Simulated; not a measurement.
# Rh4Sm2Ge4, PBE: a self-consistent calculation at fixed positions

Program: an electronic-structure code (development build), plane waves with its own PAW datasets. The cell is disordered. It was generated, and needn't be a real material.

## Input

Lengths are in Å, energies in eV and positions fractional. Keys for the starting density, mixing and convergence are left out.

```yaml
crystal:
  lattice:
    - [5.998066, 1.367915, 0.520955]
    - [-0.97746, 4.192509, -0.452124]
    - [0.275394, 1.426799, 6.579546]
  atoms:
    - { symbol: Rh, position: [0.942923, 0.211982, 0.57235] }
    - { symbol: Rh, position: [0.357765, 0.504719, 0.96852] }
    - { symbol: Rh, position: [0.687873, 0.727089, 0.705064] }
    - { symbol: Rh, position: [0.044999, 0.811113, 0.844131] }
    - { symbol: Sm, position: [0.787889, 0.276454, 0.048421] }
    - { symbol: Sm, position: [0.047567, 0.755956, 0.283851] }
    - { symbol: Ge, position: [0.50314, 0.786721, 0.216759] }
    - { symbol: Ge, position: [0.625186, 0.412341, 0.43678] }
    - { symbol: Ge, position: [0.282833, 0.558392, 0.585669] }
    - { symbol: Ge, position: [0.393761, 0.09934, 0.737603] }
kpoints:
  mp_grid: { grid: [3, 4, 3], shift: [0.0, 0.0, 0.5] }
magnetization:
  spin_polarized: false
scf:
  occupations: { method: fermi_dirac }
  lower_state_search: "off"
hamiltonian:
  pseudopotentials: { kind: paw }
  xc: pbe
basis:
  ecutwfc: 420
```

## Result

- Free energy: -59271.9745 eV per cell, -5927.1975 eV per atom (its zero depends on the PAW datasets)
- Energy extrapolated to zero smearing: -59271.2438 eV per cell
- Valence electrons: 156
- k-points at the start of the run: 19
- Spin: not polarised

Electrons near each atom are the smooth valence density's integral over a sphere (radii in Å: Rh 1.40, Sm 1.40, Ge 1.40). The spheres may overlap, only waves up to 11 Å⁻¹ are summed, and the values aren't ionic charges.

| Atom | Electrons |
|---|---|
| Rh 1 | 16.40 |
| Rh 2 | 16.47 |
| Rh 3 | 16.46 |
| Rh 4 | 16.57 |
| Sm 5 | 13.90 |
| Sm 6 | 13.90 |
| Ge 7 | 13.25 |
| Ge 8 | 13.57 |
| Ge 9 | 13.49 |
| Ge 10 | 13.39 |

Long-wave Fourier components of the smooth valence density, as its integral over the cell times exp(-iG·r), in electrons:

| h k l | d, Å | Re | Im |
|---|---|---|---|
| 0 0 1 | 6.609 | -5.29 | 21.5 |
| 1 0 0 | 6.082 | -4.48 | 1.44 |
| 1 0 1 | 4.914 | 4.32 | -3.91 |
| 0 1 0 | 4.308 | -17.2 | 15.8 |
| 1 0 -1 | 4.137 | -10.1 | -8.42 |
| 0 1 1 | 3.781 | 6.69 | 12.8 |
| 1 -1 0 | 3.566 | 1.87 | 3.95 |
| 1 1 0 | 3.467 | 26.6 | 3.73 |
| 0 1 -1 | 3.458 | 0.33 | 1.10 |
| 1 1 1 | 3.320 | -3.92 | -2.33 |
| 0 0 2 | 3.305 | -4.53 | -8.98 |
| 1 -1 1 | 3.164 | -1.77 | 12.3 |
| 1 0 2 | 3.138 | 10.9 | 8.38 |
| 1 -1 -1 | 3.113 | -5.46 | -17.0 |

This state isn't known to be the ground state.
